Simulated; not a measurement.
# RhPr, PBE: a self-consistent calculation at fixed positions

Program: an electronic-structure code (development build), plane waves with its own PAW datasets. The cell is a known structure type with other elements put in, then strained and with its atoms displaced. It was generated, and needn't be a real material.

## Input

Lengths are in Å, energies in eV and positions fractional. Keys for the starting density, mixing and convergence are left out.

```yaml
crystal:
  lattice:
    - [3.865702, 0.027547, -0.015041]
    - [0.027547, 3.874011, 0.019166]
    - [-0.015041, 0.019166, 3.852201]
  atoms:
    - { symbol: Rh, position: [0.98295, 0.021608, 0.987831] }
    - { symbol: Pr, position: [0.513852, 0.474798, 0.477053] }
kpoints:
  mp_grid: { grid: [5, 5, 5], shift: [0.0, 0.5, 0.5] }
magnetization:
  spin_polarized: false
scf:
  occupations: { method: fermi_dirac }
  lower_state_search: "off"
hamiltonian:
  pseudopotentials: { kind: paw }
  xc: pbe
basis:
  ecutwfc: 420
```

## Result

- Free energy: -13337.3165 eV per cell, -6668.6582 eV per atom (its zero depends on the PAW datasets)
- Energy extrapolated to zero smearing: -13337.0768 eV per cell
- Valence electrons: 30
- k-points at the start of the run: 63
- Spin: not polarised

Electrons near each atom are the smooth valence density's integral over a sphere (radii in Å: Rh 1.40, Pr 1.40). The spheres may overlap, only waves up to 11 Å⁻¹ are summed, and the values aren't ionic charges.

| Atom | Electrons |
|---|---|
| Rh 1 | 15.93 |
| Pr 2 | 10.30 |

Long-wave Fourier components of the smooth valence density, as its integral over the cell times exp(-iG·r), in electrons:

| h k l | d, Å | Re | Im |
|---|---|---|---|
| 0 1 0 | 3.874 | 5.30 | -2.96 |
| 1 0 0 | 3.865 | 5.29 | 2.05 |
| 0 0 1 | 3.852 | 5.37 | -0.10 |
| 1 1 0 | 2.756 | 14.8 | 0.06 |
| 0 1 1 | 2.745 | 14.5 | 0.86 |
| 1 0 -1 | 2.739 | 14.6 | -0.80 |
| 0 1 -1 | 2.718 | 14.3 | -2.00 |
| 1 0 1 | 2.718 | 14.4 | 2.06 |
| 1 -1 0 | 2.717 | 14.1 | 1.20 |
| 1 1 1 | 2.243 | 4.49 | -0.35 |
| 1 1 -1 | 2.240 | 4.38 | -0.57 |
| 1 -1 -1 | 2.233 | 4.55 | 2.55 |
| 1 -1 1 | 2.207 | 4.01 | 2.72 |
| 0 2 0 | 1.937 | 8.18 | -1.02 |

This state isn't known to be the ground state.
